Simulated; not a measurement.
# O6Cu3LuSr2, a composed functional: a self-consistent calculation at fixed positions

Program: an electronic-structure code (development build), plane waves with its own PAW datasets. The cell is a known structure type with other elements put in, then strained and with its atoms displaced. It was generated, and needn't be a real material.

## Input

Lengths are in Å, energies in eV and positions fractional. Keys for the starting density, mixing and convergence are left out.

```yaml
crystal:
  lattice:
    - [3.779787, -0.002317, -0.055616]
    - [-0.002317, 3.763206, -0.010666]
    - [-0.171502, -0.032891, 11.637442]
  atoms:
    - { symbol: O, position: [0.019032, 0.987174, 0.156279] }
    - { symbol: O, position: [0.004611, 0.010057, 0.848501] }
    - { symbol: Cu, position: [0.998793, 0.977125, 0.361249] }
    - { symbol: Cu, position: [0.99359, 0.985876, 0.641882] }
    - { symbol: Lu, position: [0.513508, 0.495103, 0.496727] }
    - { symbol: Sr, position: [0.482258, 0.493198, 0.198771] }
    - { symbol: Sr, position: [0.499949, 0.494896, 0.806594] }
    - { symbol: Cu, position: [0.002015, 0.994248, 0.999334] }
    - { symbol: O, position: [0.009587, 0.494372, 0.382637] }
    - { symbol: O, position: [0.49403, 0.996997, 0.383473] }
    - { symbol: O, position: [0.006665, 0.502234, 0.620961] }
    - { symbol: O, position: [0.496243, 0.000754, 0.619388] }
kpoints:
  mp_grid: { grid: [5, 5, 2], shift: [0.5, 0.5, 0.5] }
magnetization:
  spin_polarized: false
scf:
  occupations: { method: fermi_dirac }
  lower_state_search: "off"
hamiltonian:
  pseudopotentials: { kind: paw }
  xc: { exchange: r2scan, correlation: pbe }
basis:
  ecutwfc: 500
```

## Result

- Free energy: -45164.0964 eV per cell, -3763.6747 eV per atom (its zero depends on the PAW datasets)
- Energy extrapolated to zero smearing: -45164.0560 eV per cell
- Valence electrons: 138
- k-points at the start of the run: 25
- Spin: not polarised

Electrons near each atom are the smooth valence density's integral over a sphere (radii in Å: O 0.95, Cu 1.40, Lu 1.40, Sr 1.40). The spheres may overlap, only waves up to 11 Å⁻¹ are summed, and the values aren't ionic charges.

| Atom | Electrons |
|---|---|
| O 1 | 5.67 |
| O 2 | 5.70 |
| Cu 3 | 19.51 |
| Cu 4 | 19.47 |
| Lu 5 | 23.04 |
| Sr 6 | 7.98 |
| Sr 7 | 7.96 |
| Cu 8 | 19.27 |
| O 9 | 5.80 |
| O 10 | 5.79 |
| O 11 | 5.77 |
| O 12 | 5.77 |

Long-wave Fourier components of the smooth valence density, as its integral over the cell times exp(-iG·r), in electrons:

| h k l | d, Å | Re | Im |
|---|---|---|---|
| 0 0 1 | 11.633 | -33.7 | -0.21 |
| 0 0 2 | 5.817 | 18.6 | 1.66 |
| 0 0 3 | 3.878 | 16.9 | -1.24 |
| 1 0 0 | 3.779 | 26.8 | -0.06 |
| 0 1 0 | 3.763 | 26.6 | 3.26 |
| 1 0 -1 | 3.625 | 18.3 | -2.91 |
| 0 1 -1 | 3.587 | 15.8 | -1.89 |
| 0 1 1 | 3.575 | 17.9 | -0.56 |
| 1 0 1 | 3.563 | 15.3 | -1.67 |
| 1 0 -2 | 3.212 | -4.07 | 2.45 |
| 0 1 -2 | 3.168 | -3.92 | 0.32 |
| 0 1 2 | 3.151 | -4.03 | -1.13 |
| 1 0 2 | 3.127 | -4.41 | 1.19 |
| 0 0 4 | 2.908 | -17.5 | 3.67 |

This state isn't known to be the ground state.
